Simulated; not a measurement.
# YbSi2, PBE with spin-orbit coupling: a self-consistent calculation at fixed positions

Program: an electronic-structure code (development build), plane waves with its own PAW datasets. The cell is a known structure type with other elements put in, at an estimated volume. It was generated, and needn't be a real material.

## Input

Lengths are in Å, energies in eV and positions fractional. Keys for the starting density, mixing and convergence are left out.

```yaml
crystal:
  lattice:
    - [1.842896, 3.191987, 0.0]
    - [-1.842896, 3.191987, 0.0]
    - [0.0, 0.0, 4.231466]
  atoms:
    - { symbol: Yb, position: [0.0, 0.0, 0.0], spin: 1, spin_axis: [0.0, 0.0, 1.0] }
    - { symbol: Si, position: [0.3333, 0.3334, 0.5] }
    - { symbol: Si, position: [0.6666, 0.6667, 0.5] }
kpoints:
  mp_grid: { grid: [6, 6, 4], shift: [0.0, 0.0, 0.0] }
magnetization:
  noncollinear: true
  spin_orbit: true
scf:
  occupations: { method: fermi_dirac }
hamiltonian:
  pseudopotentials: { kind: paw_fr }
  xc: pbe
basis:
  ecutwfc: 420
```

## Result

- Free energy: -15083.2037 eV per cell, -5027.7346 eV per atom (its zero depends on the PAW datasets)
- Energy extrapolated to zero smearing: -15083.1629 eV per cell
- Valence electrons: 32
- k-points at the start of the run: 63
- Spin: spinor wavefunctions, with every site's spin moment under 0.01 μB

Electrons near each atom are the smooth valence density's integral over a sphere (radii in Å: Yb 1.40, Si 1.40). The spheres may overlap, only waves up to 11 Å⁻¹ are summed, and the values aren't ionic charges.

| Atom | Electrons |
|---|---|
| Yb 1 | 22.19 |
| Si 2 | 4.17 |
| Si 3 | 4.17 |

Long-wave Fourier components of the smooth valence density, as its integral over the cell times exp(-iG·r), in electrons:

| h k l | d, Å | Re | Im |
|---|---|---|---|
| 0 0 1 | 4.231 | 15.1 | 0.00 |
| 0 1 0 | 3.192 | 15.7 | 0.00 |
| 1 0 0 | 3.192 | 15.7 | 0.00 |
| 1 1 0 | 3.192 | 15.7 | 0.00 |
| 0 1 1 | 2.548 | 15.3 | 0.00 |
| 0 1 -1 | 2.548 | 15.3 | 0.00 |
| 1 0 1 | 2.548 | 15.3 | 0.00 |
| 1 0 -1 | 2.548 | 15.3 | 0.00 |
| 1 1 1 | 2.548 | 15.3 | 0.00 |
| 1 1 -1 | 2.548 | 15.3 | 0.00 |
| 0 0 2 | 2.116 | 12.8 | 0.00 |
| 1 -1 0 | 1.843 | 10.6 | 0.00 |
| 1 2 0 | 1.843 | 10.6 | 0.00 |
| 2 1 0 | 1.843 | 10.6 | 0.00 |

This state isn't known to be the ground state.
